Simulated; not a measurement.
# Zn4Y2, r2SCAN: a self-consistent calculation at fixed positions

Program: an electronic-structure code (development build), plane waves with its own PAW datasets. The cell is a known structure type with other elements put in, then strained and with its atoms displaced. It was generated, and needn't be a real material.

## Input

Lengths are in Å, energies in eV and positions fractional. Keys for the starting density, mixing and convergence are left out.

```yaml
crystal:
  lattice:
    - [3.961179, -0.009371, 0.015115]
    - [1.997539, -7.084633, 0.066458]
    - [-0.014783, 0.031848, -3.857413]
  atoms:
    - { symbol: Zn, position: [0.432798, 0.114228, 0.815929] }
    - { symbol: Zn, position: [0.540491, 0.854903, 0.268616] }
    - { symbol: "Y", position: [0.940019, 0.815218, 0.747571] }
    - { symbol: "Y", position: [0.894226, 0.179445, 0.249744] }
    - { symbol: Zn, position: [0.77394, 0.529699, 0.674578] }
    - { symbol: Zn, position: [0.234865, 0.51883, 0.19757] }
kpoints:
  mp_grid: { grid: [5, 3, 5], shift: [0.5, 0.0, 0.0] }
magnetization:
  spin_polarized: false
scf:
  occupations: { method: fermi_dirac }
  lower_state_search: "off"
hamiltonian:
  pseudopotentials: { kind: paw }
  xc: r2scan
basis:
  ecutwfc: 500
```

## Result

- Free energy: -21019.8401 eV per cell, -3503.3067 eV per atom (its zero depends on the PAW datasets)
- Energy extrapolated to zero smearing: -21019.7686 eV per cell
- Valence electrons: 70
- k-points at the start of the run: 38
- Spin: not polarised

Electrons near each atom are the smooth valence density's integral over a sphere (radii in Å: Zn 1.40, Y 1.40). The spheres may overlap, only waves up to 11 Å⁻¹ are summed, and the values aren't ionic charges.

| Atom | Electrons |
|---|---|
| Zn 1 | 11.64 |
| Zn 2 | 11.68 |
| Y 3 | 9.38 |
| Y 4 | 9.04 |
| Zn 5 | 11.43 |
| Zn 6 | 11.28 |

Long-wave Fourier components of the smooth valence density, as its integral over the cell times exp(-iG·r), in electrons:

| h k l | d, Å | Re | Im |
|---|---|---|---|
| 0 1 0 | 7.079 | 1.02 | 5.03 |
| 0 0 1 | 3.857 | 1.39 | -1.19 |
| 1 1 0 | 3.819 | -13.4 | 1.36 |
| 1 0 0 | 3.810 | -4.02 | 5.07 |
| 0 2 0 | 3.540 | 8.21 | -5.98 |
| 0 1 -1 | 3.411 | 2.10 | -4.96 |
| 0 1 1 | 3.364 | 4.42 | -2.59 |
| 1 2 0 | 3.041 | -6.28 | -5.37 |
| 1 -1 0 | 3.027 | -5.73 | 1.37 |
| 1 1 -1 | 2.730 | -1.65 | 14.7 |
| 1 0 -1 | 2.714 | 5.99 | -9.76 |
| 1 0 1 | 2.707 | -10.7 | -5.67 |
| 1 1 1 | 2.698 | -0.41 | 0.31 |
| 0 2 -1 | 2.630 | -8.84 | -5.36 |

This state isn't known to be the ground state.
